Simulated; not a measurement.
# SrPt3Al2, a composed functional +U: a self-consistent calculation at fixed positions

Program: an electronic-structure code (development build), plane waves with its own PAW datasets. The cell is strained, with displaced atoms. It was generated, and needn't be a real material.

## Input

Lengths are in Å, energies in eV and positions fractional. Keys for the starting density, mixing and convergence are left out.

```yaml
crystal:
  lattice:
    - [5.815826, -0.032698, -0.036385]
    - [-2.936231, 5.014129, 0.068579]
    - [-0.025019, 0.040006, 3.962302]
  atoms:
    - { symbol: Sr, position: [0.019907, 0.965883, 0.961028] }
    - { symbol: Pt, position: [0.442482, 0.010763, 0.584006] }
    - { symbol: Pt, position: [0.552632, 0.465993, 0.461691] }
    - { symbol: Pt, position: [0.994516, 0.526865, 0.449209] }
    - { symbol: Al, position: [0.614076, 0.304731, 0.062985] }
    - { symbol: Al, position: [0.345479, 0.651591, 0.071994] }
kpoints:
  mp_grid: { grid: [4, 4, 5], shift: [0.5, 0.0, 0.5] }
magnetization:
  spin_polarized: false
scf:
  occupations: { method: fermi_dirac, width: 0.0202 }
  lower_state_search: "off"
hamiltonian:
  pseudopotentials: { kind: paw }
  xc: { exchange: { pbe: 0.27, rpbe: 0.73 }, correlation: pbe }
  hubbard:
    projectors: all-electron-ortho-atomic
    sites: [{ species: Pt, l: d, u_eff: 7.93 }]
basis:
  ecutwfc: 420
```

## Result

- Free energy: -42221.8150 eV per cell, -7036.9692 eV per atom (its zero depends on the PAW datasets)
- Energy extrapolated to zero smearing: -42221.8139 eV per cell
- Valence electrons: 70
- k-points at the start of the run: 40
- Spin: not polarised

Electrons near each atom are the smooth valence density's integral over a sphere (radii in Å: Sr 1.40, Pt 1.40, Al 1.40). The spheres may overlap, only waves up to 11 Å⁻¹ are summed, and the values aren't ionic charges.

| Atom | Electrons |
|---|---|
| Sr 1 | 8.11 |
| Pt 2 | 17.45 |
| Pt 3 | 17.74 |
| Pt 4 | 17.40 |
| Al 5 | 3.44 |
| Al 6 | 2.24 |

Eigenvalues of the Hubbard occupation matrices (for one spin):

- Pt 2 5d: 0.92 0.94 0.96 0.96 0.97
- Pt 3 5d: 0.93 0.93 0.94 0.96 0.97
- Pt 4 5d: 0.92 0.94 0.95 0.97 0.97

Long-wave Fourier components of the smooth valence density, as its integral over the cell times exp(-iG·r), in electrons:

| h k l | d, Å | Re | Im |
|---|---|---|---|
| 1 -1 0 | 5.051 | -9.98 | -19.5 |
| 1 0 0 | 5.002 | -8.29 | -1.14 |
| 0 1 0 | 4.997 | -8.99 | -0.33 |
| 0 0 1 | 3.962 | -29.6 | -0.23 |
| 1 -1 -1 | 3.149 | 13.6 | 13.2 |
| 0 1 1 | 3.135 | 16.0 | 15.7 |
| 1 0 -1 | 3.107 | 9.61 | 3.79 |
| 1 0 1 | 3.105 | 15.9 | -6.00 |
| 1 -1 1 | 3.086 | 14.6 | 7.44 |
| 0 1 -1 | 3.074 | 15.4 | -11.2 |
| 2 -1 0 | 2.908 | -5.12 | 11.4 |
| 1 -2 0 | 2.905 | -2.71 | 3.66 |
| 1 1 0 | 2.877 | -5.10 | -2.23 |
| 2 -2 0 | 2.525 | 21.1 | 0.10 |

This state isn't known to be the ground state.
